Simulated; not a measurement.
# Pd2NdSi2, PBE: a self-consistent calculation at fixed positions

Program: an electronic-structure code (development build), plane waves with its own PAW datasets. The cell is strained, with displaced atoms. It was generated, and needn't be a real material.

## Input

Lengths are in Å, energies in eV and positions fractional. Keys for the starting density, mixing and convergence are left out.

```yaml
crystal:
  lattice:
    - [0.078318, 4.241098, 0.014625]
    - [4.163351, 0.078318, -0.01084]
    - [2.13359, 2.142499, -5.018993]
  atoms:
    - { symbol: Pd, position: [0.761737, 0.222792, 0.508726] }
    - { symbol: Pd, position: [0.304206, 0.783808, 0.47805] }
    - { symbol: Nd, position: [0.976629, 0.971239, 0.987644] }
    - { symbol: Si, position: [0.348883, 0.345978, 0.262744] }
    - { symbol: Si, position: [0.575456, 0.613874, 0.773412] }
kpoints:
  mp_grid: { grid: [5, 5, 4], shift: [0.0, 0.0, 0.0] }
magnetization:
  spin_polarized: false
scf:
  occupations: { method: tetrahedron }
  lower_state_search: "off"
hamiltonian:
  pseudopotentials: { kind: paw }
  xc: pbe
basis:
  ecutwfc: 420
```

## Result

- Free energy: -22550.1990 eV per cell, -4510.0398 eV per atom (its zero depends on the PAW datasets)
- Valence electrons: 58
- k-points at the start of the run: 51
- Spin: not polarised

Electrons near each atom are the smooth valence density's integral over a sphere (radii in Å: Pd 1.40, Nd 1.40, Si 1.40). The spheres may overlap, only waves up to 11 Å⁻¹ are summed, and the values aren't ionic charges.

| Atom | Electrons |
|---|---|
| Pd 1 | 17.56 |
| Pd 2 | 17.66 |
| Nd 3 | 11.51 |
| Si 4 | 3.87 |
| Si 5 | 3.65 |

Long-wave Fourier components of the smooth valence density, as its integral over the cell times exp(-iG·r), in electrons:

| h k l | d, Å | Re | Im |
|---|---|---|---|
| 0 0 1 | 5.021 | -19.9 | -0.48 |
| 1 0 0 | 3.915 | 2.11 | 1.35 |
| 1 0 1 | 3.895 | 6.81 | 1.42 |
| 0 1 1 | 3.851 | 2.72 | 2.10 |
| 0 1 0 | 3.837 | 11.1 | 1.13 |
| 1 1 1 | 3.026 | -14.3 | 7.44 |
| 1 -1 0 | 2.916 | -14.2 | 4.24 |
| 1 0 -1 | 2.636 | 10.8 | -0.51 |
| 1 0 2 | 2.618 | 7.28 | 1.45 |
| 0 1 2 | 2.615 | 5.80 | 1.70 |
| 0 1 -1 | 2.601 | 0.33 | 1.14 |
| 1 1 0 | 2.593 | 23.8 | -2.72 |
| 1 1 2 | 2.591 | 24.7 | -0.52 |
| 1 -1 -1 | 2.531 | 24.6 | -5.02 |

This state isn't known to be the ground state.
